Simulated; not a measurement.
# Co2Ta2N2, RPBE: a self-consistent calculation at fixed positions

Program: an electronic-structure code (development build), plane waves with its own PAW datasets. The cell is a known structure type with other elements put in, at an estimated volume. It was generated, and needn't be a real material.

## Input

Lengths are in Å, energies in eV and positions fractional. Keys for the starting density, mixing and convergence are left out.

```yaml
crystal:
  lattice:
    - [2.92098526, 0.0, 0.0]
    - [0.0, 2.92098526, 0.0]
    - [0.0, 0.0, 7.3948996]
  atoms:
    - { symbol: Co, position: [0.0, 0.5, 0.9] }
    - { symbol: Co, position: [0.5, 0.0, 0.1] }
    - { symbol: Ta, position: [0.0, 0.5, 0.335] }
    - { symbol: Ta, position: [0.5, 0.0, 0.665] }
    - { symbol: "N", position: [0.0, 0.5, 0.617] }
    - { symbol: "N", position: [0.5, 0.0, 0.383] }
kpoints:
  mp_grid: { grid: [6, 6, 3], shift: [0.0, 0.0, 0.5] }
magnetization:
  spin_polarized: false
scf:
  occupations: { method: gaussian, width: 0.0745 }
  lower_state_search: "off"
hamiltonian:
  pseudopotentials: { kind: paw }
  xc: rpbe
basis:
  ecutwfc: 420
```

## Result

- Free energy: -30925.0172 eV per cell, -5154.1695 eV per atom (its zero depends on the PAW datasets)
- Energy extrapolated to zero smearing: -30925.0085 eV per cell
- Valence electrons: 70
- k-points at the start of the run: 20
- Spin: not polarised

Electrons near each atom are the smooth valence density's integral over a sphere (radii in Å: Co 1.39, Ta 1.40, N 1.02). The spheres may overlap, only waves up to 11 Å⁻¹ are summed, and the values aren't ionic charges.

| Atom | Electrons |
|---|---|
| Co 1 | 16.93 |
| Co 2 | 16.93 |
| Ta 3 | 11.99 |
| Ta 4 | 11.99 |
| N 5 | 5.31 |
| N 6 | 5.31 |

Long-wave Fourier components of the smooth valence density, as its integral over the cell times exp(-iG·r), in electrons:

| h k l | d, Å | Re | Im |
|---|---|---|---|
| 0 0 1 | 7.395 | 7.54 | 0.00 |
| 0 0 2 | 3.697 | 1.51 | 0.00 |
| 0 1 1 | 2.717 | 0.00 | -8.22 |
| 0 1 -1 | 2.717 | 0.00 | 8.22 |
| 1 0 1 | 2.717 | 0.00 | 8.22 |
| 1 0 -1 | 2.717 | 0.00 | -8.22 |
| 0 0 3 | 2.465 | 6.33 | 0.00 |
| 0 1 2 | 2.292 | 0.00 | -23.0 |
| 0 1 -2 | 2.292 | 0.00 | 23.0 |
| 1 0 2 | 2.292 | 0.00 | 23.0 |
| 1 0 -2 | 2.292 | 0.00 | -23.0 |
| 1 1 0 | 2.065 | -31.4 | 0.00 |
| 1 -1 0 | 2.065 | -31.4 | 0.00 |
| 1 1 1 | 1.989 | -8.72 | 0.00 |

This state isn't known to be the ground state.
